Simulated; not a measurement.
# Eu2Zn10, PBE: a self-consistent calculation at fixed positions

Program: an electronic-structure code (development build), plane waves with its own PAW datasets. The cell matches entry 1524570 of the Crystallography Open Database, at 1.020 times its volume per atom.

## Input

Lengths are in Å, energies in eV and positions fractional. Keys for the starting density, mixing and convergence are left out.

```yaml
crystal:
  lattice:
    - [2.74547589, 4.75530116, 0.0]
    - [-2.74547589, 4.75530116, 4.3140316]
    - [5.49095177, 0.0, 4.3140316]
  atoms:
    - { symbol: Eu, position: [0.0, 0.0, 0.0], spin: 7.0 }
    - { symbol: Eu, position: [0.5, 0.5, 0.5], spin: -7.0 }
    - { symbol: Zn, position: [0.0, 0.0, 0.5], spin: 0.0 }
    - { symbol: Zn, position: [0.5, 0.5, 0.0], spin: 0.0 }
    - { symbol: Zn, position: [0.25, 0.25, 0.25], spin: 0.0 }
    - { symbol: Zn, position: [0.75, 0.75, 0.75], spin: 0.0 }
    - { symbol: Zn, position: [0.0, 0.5, 0.0], spin: 0.0 }
    - { symbol: Zn, position: [0.5, 0.0, 0.5], spin: 0.0 }
    - { symbol: Zn, position: [0.0, 0.6667, 0.3333], spin: 0.0 }
    - { symbol: Zn, position: [0.5, 0.1667, 0.8333], spin: 0.0 }
    - { symbol: Zn, position: [0.49995, 0.83335, 0.16665], spin: 0.0 }
    - { symbol: Zn, position: [0.99995, 0.33335, 0.66665], spin: 0.0 }
kpoints:
  mp_grid: { grid: [4, 3, 3], shift: [0.5, 0.5, 0.5] }
magnetization:
  spin_polarized: true
scf:
  occupations: { method: fermi_dirac }
hamiltonian:
  pseudopotentials: { kind: paw }
  xc: pbe
basis:
  ecutwfc: 420
```

## Result

- Free energy: -50726.5779 eV per cell, -4227.2148 eV per atom (its zero depends on the PAW datasets)
- Energy extrapolated to zero smearing: -50726.4402 eV per cell
- Valence electrons: 154
- k-points at the start of the run: 18
- Spin: collinear
- Total spin moment of the cell: about 0.0 μB

Electrons near each atom are the smooth valence density's integral over a sphere (radii in Å: Eu 1.40, Zn 1.40). The spheres may overlap, only waves up to 11 Å⁻¹ are summed, and the values aren't ionic charges. The spin moments are the program's own, from other spheres that don't overlap.

| Atom | Electrons | Spin moment, μB |
|---|---|---|
| Eu 1 | 14.75 | 6.71 |
| Eu 2 | 14.75 | -6.71 |
| Zn 3 | 11.30 | 0.00 |
| Zn 4 | 11.30 | 0.00 |
| Zn 5 | 11.30 | 0.00 |
| Zn 6 | 11.30 | 0.00 |
| Zn 7 | 11.30 | 0.00 |
| Zn 8 | 11.30 | 0.00 |
| Zn 9 | 11.35 | -0.01 |
| Zn 10 | 11.35 | 0.01 |
| Zn 11 | 11.35 | 0.01 |
| Zn 12 | 11.35 | -0.01 |

Long-wave Fourier components of the smooth valence density, as its integral over the cell times exp(-iG·r), in electrons:

| h k l | d, Å | Re | Im |
|---|---|---|---|
| 1 0 1 | 4.755 | -14.7 | -0.01 |
| 0 1 -1 | 4.755 | -14.7 | 0.01 |
| 1 1 0 | 4.755 | -14.7 | 0.00 |
| 0 1 1 | 4.314 | 5.01 | 0.00 |
| 1 -1 0 | 3.195 | 20.4 | -0.01 |
| 1 1 2 | 3.195 | 20.4 | -0.01 |
| 0 2 0 | 3.195 | 20.4 | 0.01 |
| 0 0 2 | 3.195 | 20.4 | -0.01 |
| 1 2 1 | 3.195 | 20.4 | 0.00 |
| 1 0 -1 | 3.195 | 20.4 | 0.00 |
| 1 -1 2 | 2.745 | 33.7 | 0.02 |
| 2 1 1 | 2.745 | 33.7 | 0.01 |
| 1 2 -1 | 2.745 | 33.7 | -0.01 |
| 2 0 2 | 2.378 | 44.2 | -0.01 |

This state isn't known to be the ground state.
